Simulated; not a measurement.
# F6Br2, Hartree-Fock: a self-consistent calculation at fixed positions

Program: an electronic-structure code (development build), plane waves with its own PAW datasets. The cell matches entry 1536698 of the Crystallography Open Database, at 0.990 times its volume per atom.

## Input

Lengths are in Å, energies in eV and positions fractional. Keys for the starting density, mixing and convergence are left out.

```yaml
crystal:
  lattice:
    - [2.648164, 3.639668, 0.0]
    - [2.648164, -3.639668, 0.0]
    - [0.0, 0.0, -6.600728]
  atoms:
    - { symbol: F, position: [0.1177, 0.8823, 0.032] }
    - { symbol: F, position: [0.8823, 0.1177, 0.532] }
    - { symbol: F, position: [0.5642, 0.4358, 0.7832] }
    - { symbol: F, position: [0.4358, 0.5642, 0.2832] }
    - { symbol: F, position: [0.2412, 0.7588, 0.6948] }
    - { symbol: F, position: [0.7588, 0.2412, 0.1948] }
    - { symbol: Br, position: [0.3415, 0.6585, 0.928] }
    - { symbol: Br, position: [0.6585, 0.3415, 0.428] }
kpoints:
  mp_grid: { grid: [3, 3, 2], shift: [0, 0, 0] }
magnetization:
  spin_polarized: false
scf:
  occupations: { method: fermi_dirac }
hamiltonian:
  pseudopotentials: { kind: paw }
  xc: hf
basis:
  ecutwfc: 420
```

## Result

The hybrid ran on the mesh above. Its free energy and density were then corrected to a 4×4×3 mesh, by adding the change that a PBE run showed between the two meshes.

- Free energy: -10271.5635 eV per cell, -1283.9454 eV per atom (its zero depends on the PAW datasets)
- Valence electrons: 56
- k-points at the start of the run: 8
- Spin: not polarised

Electrons near each atom are the smooth valence density's integral over a sphere (radii in Å: F 0.96, Br 1.40). The spheres may overlap, only waves up to 11 Å⁻¹ are summed, and the values aren't ionic charges.

| Atom | Electrons |
|---|---|
| F 1 | 6.83 |
| F 2 | 6.83 |
| F 3 | 6.84 |
| F 4 | 6.84 |
| F 5 | 6.82 |
| F 6 | 6.82 |
| Br 7 | 7.00 |
| Br 8 | 7.00 |

Long-wave Fourier components of the smooth valence density, as its integral over the cell times exp(-iG·r), in electrons:

| h k l | d, Å | Re | Im |
|---|---|---|---|
| 0 1 0 | 4.283 | -5.88 | 0.00 |
| 1 0 0 | 4.283 | -5.88 | 0.00 |
| 1 -1 0 | 3.640 | -4.92 | 0.00 |
| 0 1 1 | 3.593 | -7.12 | 7.72 |
| 0 1 -1 | 3.593 | 7.12 | 7.72 |
| 1 0 1 | 3.593 | 7.12 | -7.72 |
| 1 0 -1 | 3.593 | -7.12 | -7.72 |
| 0 0 2 | 3.300 | -4.91 | -2.46 |
| 1 -1 1 | 3.187 | 4.78 | -7.60 |
| 1 -1 -1 | 3.187 | -4.78 | -7.60 |
| 1 1 0 | 2.648 | 33.6 | 0.00 |
| 0 1 2 | 2.614 | 13.7 | -8.65 |
| 0 1 -2 | 2.614 | 13.7 | 8.65 |
| 1 0 2 | 2.614 | 13.7 | -8.65 |

This state isn't known to be the ground state.
